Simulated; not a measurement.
# Br4PtK2, PBE0: a self-consistent calculation at fixed positions

Program: an electronic-structure code (development build), plane waves with its own PAW datasets. The cell is a known structure type with other elements put in, then strained and with its atoms displaced. It was generated, and needn't be a real material.

## Input

Lengths are in Å, energies in eV and positions fractional. Keys for the starting density, mixing and convergence are left out.

```yaml
crystal:
  lattice:
    - [7.082523, -0.012822, -0.096191]
    - [-0.012822, 7.06196, -0.019849]
    - [-0.056792, -0.011719, 4.239399]
  atoms:
    - { symbol: Br, position: [0.242915, 0.237429, 0.996756] }
    - { symbol: Br, position: [0.768263, 0.23172, 0.01179] }
    - { symbol: Br, position: [0.769184, 0.768594, 0.997444] }
    - { symbol: Br, position: [0.2308, 0.765952, 0.997973] }
    - { symbol: Pt, position: [0.999462, 0.002482, 0.990078] }
    - { symbol: K, position: [0.999758, 0.498793, 0.513131] }
    - { symbol: K, position: [0.492553, 0.996792, 0.503914] }
kpoints:
  mp_grid: { grid: [2, 2, 3], shift: [0, 0, 0] }
magnetization:
  spin_polarized: false
scf:
  occupations: { method: fermi_dirac }
hamiltonian:
  pseudopotentials: { kind: paw }
  xc: pbe0
total_charge: 1
basis:
  ecutwfc: 420
```

## Result

The hybrid ran on the mesh above. Its free energy and density were then corrected to a 3×3×4 mesh, by adding the change that a PBE run showed between the two meshes.

- Free energy: -26751.2638 eV per cell, -3821.6091 eV per atom (its zero depends on the PAW datasets)
- Valence electrons: 63
- k-points at the start of the run: 8
- Spin: not polarised

Electrons near each atom are the smooth valence density's integral over a sphere (radii in Å: Br 1.40, Pt 1.40, K 1.40). The spheres may overlap, only waves up to 11 Å⁻¹ are summed, and the values aren't ionic charges.

| Atom | Electrons |
|---|---|
| Br 1 | 6.14 |
| Br 2 | 6.19 |
| Br 3 | 6.19 |
| Br 4 | 6.17 |
| Pt 5 | 17.18 |
| K 6 | 7.82 |
| K 7 | 7.83 |

Long-wave Fourier components of the smooth valence density, as its integral over the cell times exp(-iG·r), in electrons:

| h k l | d, Å | Re | Im |
|---|---|---|---|
| 1 0 0 | 7.081 | 18.6 | -0.35 |
| 0 1 0 | 7.062 | 18.7 | -0.17 |
| 1 -1 0 | 5.010 | 0.98 | -0.01 |
| 1 1 0 | 4.991 | 0.86 | -0.03 |
| 0 0 1 | 4.238 | 18.7 | 1.43 |
| 1 0 -1 | 3.680 | 13.8 | -0.84 |
| 0 1 -1 | 3.643 | 14.3 | -0.69 |
| 0 1 1 | 3.625 | 13.7 | 0.15 |
| 1 0 1 | 3.594 | 14.2 | 1.36 |
| 2 0 0 | 3.540 | 9.45 | 1.16 |
| 0 2 0 | 3.531 | 9.47 | 0.11 |
| 1 1 -1 | 3.268 | 22.3 | 0.89 |
| 1 -1 -1 | 3.260 | 22.3 | -0.22 |
| 1 -1 1 | 3.212 | 22.1 | 0.68 |

This state isn't known to be the ground state.
